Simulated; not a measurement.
# O4Na2Cu2, r2SCAN +U: a self-consistent calculation at fixed positions

Program: an electronic-structure code (development build), plane waves with its own PAW datasets. The cell matches entry 1527508 of the Crystallography Open Database, at 0.963 times its volume per atom.

## Input

Lengths are in Å, energies in eV and positions fractional. Keys for the starting density, mixing and convergence are left out.

```yaml
crystal:
  lattice:
    - [1.35517201, -0.03314569, 3.13669615]
    - [-4.07025535, 5.17981157, 0.0]
    - [4.0713612, 0.03314569, -3.13669615]
  atoms:
    - { symbol: O, position: [0.3625, 0.23, 0.4425] }
    - { symbol: O, position: [0.8625, 0.23, 0.9425] }
    - { symbol: O, position: [0.1375, 0.77, 0.0575] }
    - { symbol: O, position: [0.6375, 0.77, 0.5575] }
    - { symbol: Na, position: [0.0, 0.5, 0.5] }
    - { symbol: Na, position: [0.5, 0.5, 0.0] }
    - { symbol: Cu, position: [0.0, 0.0, 0.0] }
    - { symbol: Cu, position: [0.5, 0.0, 0.5] }
kpoints:
  mp_grid: { grid: [6, 4, 5], shift: [0.5, 0.5, 0.0] }
magnetization:
  spin_polarized: true
scf:
  occupations: { method: fermi_dirac, width: 0.0421 }
hamiltonian:
  pseudopotentials: { kind: paw }
  xc: r2scan
  hubbard:
    projectors: all-electron-ortho-atomic
    sites: [{ species: Cu, l: d, u: 2.1, j: 0.68 }]
basis:
  ecutwfc: 500
```

## Result

- Free energy: -18511.8705 eV per cell, -2313.9838 eV per atom (its zero depends on the PAW datasets)
- Energy extrapolated to zero smearing: -18511.8705 eV per cell
- Valence electrons: 80
- k-points at the start of the run: 60
- Spin: collinear, with every site's spin moment under 0.01 μB

Electrons near each atom are the smooth valence density's integral over a sphere (radii in Å: O 0.95, Na 1.40, Cu 1.40). The spheres may overlap, only waves up to 11 Å⁻¹ are summed, and the values aren't ionic charges.

| Atom | Electrons |
|---|---|
| O 1 | 5.70 |
| O 2 | 5.70 |
| O 3 | 5.70 |
| O 4 | 5.70 |
| Na 5 | 8.53 |
| Na 6 | 8.53 |
| Cu 7 | 19.93 |
| Cu 8 | 19.93 |

Long-wave Fourier components of the smooth valence density, as the integral over the cell of the density times exp(-iG·r), in electrons:

| h k l | d, Å | Re | Im |
|---|---|---|---|
| 0 1 0 | 5.179 | 21.0 | 0.00 |
| 1 0 -1 | 3.137 | 31.8 | 0.00 |
| 1 -1 -1 | 2.696 | 33.9 | 0.00 |
| 1 1 -1 | 2.671 | 49.4 | 0.00 |
| 0 2 0 | 2.590 | 23.6 | 0.00 |
| 0 1 -2 | 2.424 | 5.22 | 0.00 |
| 1 -2 1 | 2.423 | 5.22 | 0.00 |
| 0 2 -2 | 2.420 | 24.4 | 0.00 |
| 1 -1 1 | 2.419 | 24.4 | 0.00 |
| 0 0 2 | 2.024 | 43.1 | 0.00 |
| 1 -3 1 | 2.024 | 43.1 | 0.00 |
| 0 3 -2 | 2.016 | 16.3 | 0.00 |
| 1 0 1 | 2.015 | 16.3 | 0.00 |
| 1 -2 -1 | 2.007 | 0.43 | 0.00 |

This state isn't known to be the ground state.
